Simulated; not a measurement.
# Eu2S4, RPBE with spin-orbit coupling: a self-consistent calculation at fixed positions

Program: an electronic-structure code (development build), plane waves with its own PAW datasets. The cell is a known structure type with other elements put in, at an estimated volume. It was generated, and needn't be a real material.

## Input

Lengths are in Å, energies in eV and positions fractional. Keys for the starting density, mixing and convergence are left out.

```yaml
crystal:
  lattice:
    - [0.0, 3.98444, 3.98444]
    - [3.98444, 0.0, 3.98444]
    - [3.98444, 3.98444, 0.0]
  atoms:
    - { symbol: Eu, position: [0.0, 0.0, 0.0], spin: 7, spin_axis: [0.31399, 0.52792, -0.78912] }
    - { symbol: Eu, position: [0.25, 0.25, 0.25], spin: 7, spin_axis: [0.31399, 0.52792, -0.78912] }
    - { symbol: S, position: [0.625, 0.625, 0.625] }
    - { symbol: S, position: [0.125, 0.625, 0.625] }
    - { symbol: S, position: [0.625, 0.625, 0.125] }
    - { symbol: S, position: [0.625, 0.125, 0.625] }
kpoints:
  mp_grid: { grid: [4, 4, 4], shift: [0.0, 0.0, 0.0] }
magnetization:
  noncollinear: true
  spin_orbit: true
scf:
  occupations: { method: gaussian, width: 0.0101 }
hamiltonian:
  pseudopotentials: { kind: paw_fr }
  xc: rpbe
basis:
  ecutwfc: 420
```

## Result

- Free energy: -21197.4288 eV per cell, -3532.9048 eV per atom (its zero depends on the PAW datasets)
- Energy extrapolated to zero smearing: -21197.4287 eV per cell
- Valence electrons: 58
- k-points at the start of the run: 36
- Spin: spinor wavefunctions
- Total spin moment of the cell: about (8.1, 8.0, -8.1) μB

Electrons near each atom are the smooth valence density's integral over a sphere (radii in Å: Eu 1.40, S 1.32). The spheres may overlap, only waves up to 11 Å⁻¹ are summed, and the values aren't ionic charges. The spin moments are the program's own, under a smooth weight round each atom that overlaps its neighbours', so an atom can show some of a neighbour's spin and they needn't add up to the total.

| Atom | Electrons | Spin moment (x, y, z), μB |
|---|---|---|
| Eu 1 | 14.78 | 3.73, 3.71, -3.75 |
| Eu 2 | 14.78 | 3.73, 3.71, -3.75 |
| S 3 | 5.17 | -0.02, -0.02, 0.02 |
| S 4 | 5.17 | -0.02, -0.02, 0.02 |
| S 5 | 5.17 | -0.02, -0.02, 0.02 |
| S 6 | 5.17 | -0.02, -0.02, 0.02 |

Long-wave Fourier components of the smooth valence density, as its integral over the cell times exp(-iG·r), in electrons:

| h k l | d, Å | Re | Im |
|---|---|---|---|
| 0 1 0 | 4.601 | 6.80 | -6.80 |
| 1 0 0 | 4.601 | 6.80 | -6.80 |
| 0 0 1 | 4.601 | 6.80 | -6.80 |
| 1 1 1 | 4.601 | 6.80 | 6.80 |
| 1 -1 0 | 2.817 | 18.2 | 0.00 |
| 0 1 -1 | 2.817 | 18.2 | 0.00 |
| 1 0 -1 | 2.817 | 18.2 | 0.00 |
| 1 2 1 | 2.817 | 18.2 | 0.00 |
| 2 1 1 | 2.817 | 18.2 | 0.00 |
| 1 1 2 | 2.817 | 18.2 | 0.00 |
| 0 2 1 | 2.403 | 10.1 | 10.1 |
| 1 1 -1 | 2.403 | 10.1 | -10.1 |
| 1 2 0 | 2.403 | 10.1 | 10.1 |
| 1 -1 1 | 2.403 | 10.1 | -10.1 |

This state isn't known to be the ground state.
